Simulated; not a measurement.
# Hf4Ga4, PBE0: a self-consistent calculation at fixed positions

Program: an electronic-structure code (development build), plane waves with its own PAW datasets. The cell is a known structure type with other elements put in, then strained and with its atoms displaced. It was generated, and needn't be a real material.

## Input

Lengths are in Å, energies in eV and positions fractional. Keys for the starting density, mixing and convergence are left out.

```yaml
crystal:
  lattice:
    - [5.391738, 0.034419, -0.086726]
    - [0.034419, 5.11859, 0.05212]
    - [-0.086726, 0.05212, 5.115714]
  atoms:
    - { symbol: Hf, position: [0.413549, 0.368777, 0.399669] }
    - { symbol: Hf, position: [0.108634, 0.57, 0.887369] }
    - { symbol: Hf, position: [0.897677, 0.111156, 0.650334] }
    - { symbol: Hf, position: [0.61649, 0.889606, 0.072452] }
    - { symbol: Ga, position: [0.040518, 0.100309, 0.104081] }
    - { symbol: Ga, position: [0.440807, 0.908516, 0.562974] }
    - { symbol: Ga, position: [0.535092, 0.385231, 0.88724] }
    - { symbol: Ga, position: [0.926425, 0.57094, 0.435373] }
kpoints:
  mp_grid: { grid: [2, 2, 2], shift: [0, 0, 0] }
magnetization:
  spin_polarized: false
scf:
  occupations: { method: gaussian, width: 0.0675 }
hamiltonian:
  pseudopotentials: { kind: paw }
  xc: pbe0
basis:
  ecutwfc: 420
```

## Result

The hybrid ran on the mesh above. Its free energy and density were then corrected to a 4×4×4 mesh, by adding the change that a PBE run showed between the two meshes.

- Free energy: -78009.7577 eV per cell, -9751.2197 eV per atom (its zero depends on the PAW datasets)
- Valence electrons: 156
- k-points at the start of the run: 8
- Spin: not polarised

Electrons near each atom are the smooth valence density's integral over a sphere (radii in Å: Hf 1.40, Ga 1.40). The spheres may overlap, only waves up to 11 Å⁻¹ are summed, and the values aren't ionic charges.

| Atom | Electrons |
|---|---|
| Hf 1 | 24.16 |
| Hf 2 | 24.22 |
| Hf 3 | 24.31 |
| Hf 4 | 24.09 |
| Ga 5 | 12.50 |
| Ga 6 | 12.39 |
| Ga 7 | 12.56 |
| Ga 8 | 12.38 |

Long-wave Fourier components of the smooth valence density, as its integral over the cell times exp(-iG·r), in electrons:

| h k l | d, Å | Re | Im |
|---|---|---|---|
| 1 0 0 | 5.389 | -1.02 | 3.30 |
| 0 1 0 | 5.117 | -1.18 | -10.1 |
| 0 0 1 | 5.113 | 2.61 | 9.99 |
| 1 0 -1 | 3.772 | 5.03 | -17.1 |
| 1 1 0 | 3.736 | -5.27 | 25.5 |
| 1 -1 0 | 3.686 | 0.71 | 27.5 |
| 0 1 1 | 3.655 | 5.45 | 16.4 |
| 1 0 1 | 3.649 | 2.02 | 21.8 |
| 0 1 -1 | 3.580 | 1.05 | 18.7 |
| 1 -1 -1 | 3.045 | 2.00 | 34.3 |
| 1 1 -1 | 3.028 | -6.80 | -14.0 |
| 1 1 1 | 3.005 | -13.7 | 22.0 |
| 1 -1 1 | 2.938 | -14.7 | -4.66 |
| 2 0 0 | 2.695 | 43.6 | 2.90 |

This state isn't known to be the ground state.
